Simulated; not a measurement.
# O4K2Ni2, PBE +U: a self-consistent calculation at fixed positions

Program: an electronic-structure code (development build), plane waves with its own PAW datasets. The cell is a known structure type with other elements put in, then strained and with its atoms displaced. It was generated, and needn't be a real material.

## Input

Lengths are in Å, energies in eV and positions fractional. Keys for the starting density, mixing and convergence are left out.

```yaml
crystal:
  lattice:
    - [3.920494, -0.016929, 0.027357]
    - [-0.016929, 3.833947, 0.02643]
    - [0.056766, 0.054844, 7.660098]
  atoms:
    - { symbol: O, position: [0.73618, 0.254859, 0.001612], spin: 0.0 }
    - { symbol: O, position: [0.249142, 0.721528, 0.992652], spin: 0.0 }
    - { symbol: K, position: [0.21684, 0.262485, 0.651168], spin: 0.0 }
    - { symbol: K, position: [0.748045, 0.745237, 0.343161], spin: 0.0 }
    - { symbol: Ni, position: [0.245348, 0.226759, 0.073741], spin: 2.0 }
    - { symbol: Ni, position: [0.777764, 0.781704, 0.927559], spin: -2.0 }
    - { symbol: O, position: [0.224586, 0.249453, 0.331821], spin: 0.0 }
    - { symbol: O, position: [0.752033, 0.740345, 0.693303], spin: 0.0 }
kpoints:
  mp_grid: { grid: [5, 5, 3], shift: [0.0, 0.5, 0.0] }
magnetization:
  spin_polarized: true
scf:
  occupations: { method: fermi_dirac }
hamiltonian:
  pseudopotentials: { kind: paw }
  xc: pbe
  hubbard:
    projectors: all-electron-ortho-atomic
    sites: [{ species: Ni, l: d, u_eff: 2.17 }]
basis:
  ecutwfc: 420
```

## Result

- Free energy: -17019.8945 eV per cell, -2127.4868 eV per atom (its zero depends on the PAW datasets)
- Energy extrapolated to zero smearing: -17019.8041 eV per cell
- Valence electrons: 78
- k-points at the start of the run: 38
- Spin: collinear
- Total spin moment of the cell: about -0.3 μB

Electrons near each atom are the smooth valence density's integral over a sphere (radii in Å: O 0.95, K 1.40, Ni 1.38). The spheres may overlap, only waves up to 11 Å⁻¹ are summed, and the values aren't ionic charges. The spin moments are the program's own, from other spheres that don't overlap.

| Atom | Electrons | Spin moment, μB |
|---|---|---|
| O 1 | 5.63 | -0.06 |
| O 2 | 5.63 | -0.02 |
| K 3 | 7.92 | 0.00 |
| K 4 | 7.88 | 0.00 |
| Ni 5 | 17.77 | 1.43 |
| Ni 6 | 18.15 | -1.48 |
| O 7 | 5.50 | 0.52 |
| O 8 | 5.54 | -0.54 |

Long-wave Fourier components of the smooth valence density, as its integral over the cell times exp(-iG·r), in electrons:

| h k l | d, Å | Re | Im |
|---|---|---|---|
| 0 0 1 | 7.659 | 28.0 | 0.29 |
| 1 0 0 | 3.920 | 4.70 | -0.09 |
| 0 1 0 | 3.833 | 3.07 | -0.26 |
| 0 0 2 | 3.829 | 17.0 | 1.12 |
| 1 0 1 | 3.510 | -10.7 | 1.93 |
| 1 0 -1 | 3.469 | 13.0 | -0.70 |
| 0 1 1 | 3.448 | -8.42 | 0.47 |
| 0 1 -1 | 3.409 | 16.0 | 0.94 |
| 1 0 2 | 2.759 | -21.6 | -0.28 |
| 1 -1 0 | 2.753 | 34.8 | 0.64 |
| 1 1 0 | 2.729 | -33.7 | 1.79 |
| 0 1 2 | 2.729 | -20.7 | -0.46 |
| 1 0 -2 | 2.720 | 22.6 | -2.37 |
| 0 1 -2 | 2.690 | 24.8 | -2.12 |

This state isn't known to be the ground state.
